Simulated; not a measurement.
# Cr2Au2S4Cs2, a composed functional: a self-consistent calculation at fixed positions

Program: an electronic-structure code (development build), plane waves with its own PAW datasets. The cell is a known structure type with other elements put in, at an estimated volume. It was generated, and needn't be a real material.

## Input

Lengths are in Å, energies in eV and positions fractional. Keys for the starting density, mixing and convergence are left out.

```yaml
crystal:
  lattice:
    - [6.442238, 0.0, 0.0]
    - [3.221119, -6.87692, 0.0]
    - [0.0, 0.0, -5.907546]
  atoms:
    - { symbol: Cr, position: [0.75, 0.0, 0.5] }
    - { symbol: Cr, position: [0.25, 0.0, 0.5] }
    - { symbol: Au, position: [0.5, 0.0, 0.0] }
    - { symbol: Au, position: [0.0, 0.0, 0.0] }
    - { symbol: S, position: [0.6087, 0.7826, 0.7119] }
    - { symbol: S, position: [0.8913, 0.2174, 0.7119] }
    - { symbol: S, position: [0.3913, 0.2174, 0.2881] }
    - { symbol: S, position: [0.1087, 0.7826, 0.2881] }
    - { symbol: Cs, position: [0.25, 0.5, 0.7719] }
    - { symbol: Cs, position: [0.75, 0.5, 0.2281] }
kpoints:
  mp_grid: { grid: [2, 2, 2], shift: [0, 0, 0] }
magnetization:
  spin_polarized: false
scf:
  occupations: { method: fermi_dirac }
hamiltonian:
  pseudopotentials: { kind: paw }
  xc:
    exchange: pbe
    correlation: pbe
    exx: { coeff: 0.408, omega: 0.319 }
basis:
  ecutwfc: 420
```

## Result

The hybrid ran on the mesh above. Its free energy and density were then corrected to a 3×3×3 mesh, by adding the change that a PBE run showed between the two meshes.

- Free energy: -48033.0146 eV per cell, -4803.3015 eV per atom (its zero depends on the PAW datasets)
- Valence electrons: 108
- k-points at the start of the run: 6
- Spin: not polarised

Electrons near each atom are the smooth valence density's integral over a sphere (radii in Å: Cr 1.40, Au 1.40, S 1.32, Cs 1.40). The spheres may overlap, only waves up to 11 Å⁻¹ are summed, and the values aren't ionic charges.

| Atom | Electrons |
|---|---|
| Cr 1 | 12.93 |
| Cr 2 | 12.93 |
| Au 3 | 18.07 |
| Au 4 | 18.07 |
| S 5 | 5.49 |
| S 6 | 5.49 |
| S 7 | 5.49 |
| S 8 | 5.49 |
| Cs 9 | 6.70 |
| Cs 10 | 6.70 |

Long-wave Fourier components of the smooth valence density, as its integral over the cell times exp(-iG·r), in electrons:

| h k l | d, Å | Re | Im |
|---|---|---|---|
| 0 1 0 | 6.877 | 50.0 | 0.00 |
| 0 0 1 | 5.907 | 5.68 | 0.00 |
| 0 1 1 | 4.481 | 5.33 | 0.00 |
| 0 1 -1 | 4.481 | 5.33 | 0.00 |
| 1 0 1 | 4.151 | -0.28 | 0.00 |
| 1 0 -1 | 4.151 | 0.28 | 0.00 |
| 1 1 1 | 4.151 | 0.28 | 0.00 |
| 1 1 -1 | 4.151 | -0.28 | 0.00 |
| 0 2 0 | 3.438 | 42.0 | 0.00 |
| 2 1 0 | 3.221 | 23.9 | 0.00 |
| 1 2 1 | 3.157 | 16.5 | 0.00 |
| 1 2 -1 | 3.157 | -16.5 | 0.00 |
| 1 -1 1 | 3.157 | -16.5 | 0.00 |
| 1 -1 -1 | 3.157 | 16.5 | 0.00 |

This state isn't known to be the ground state.
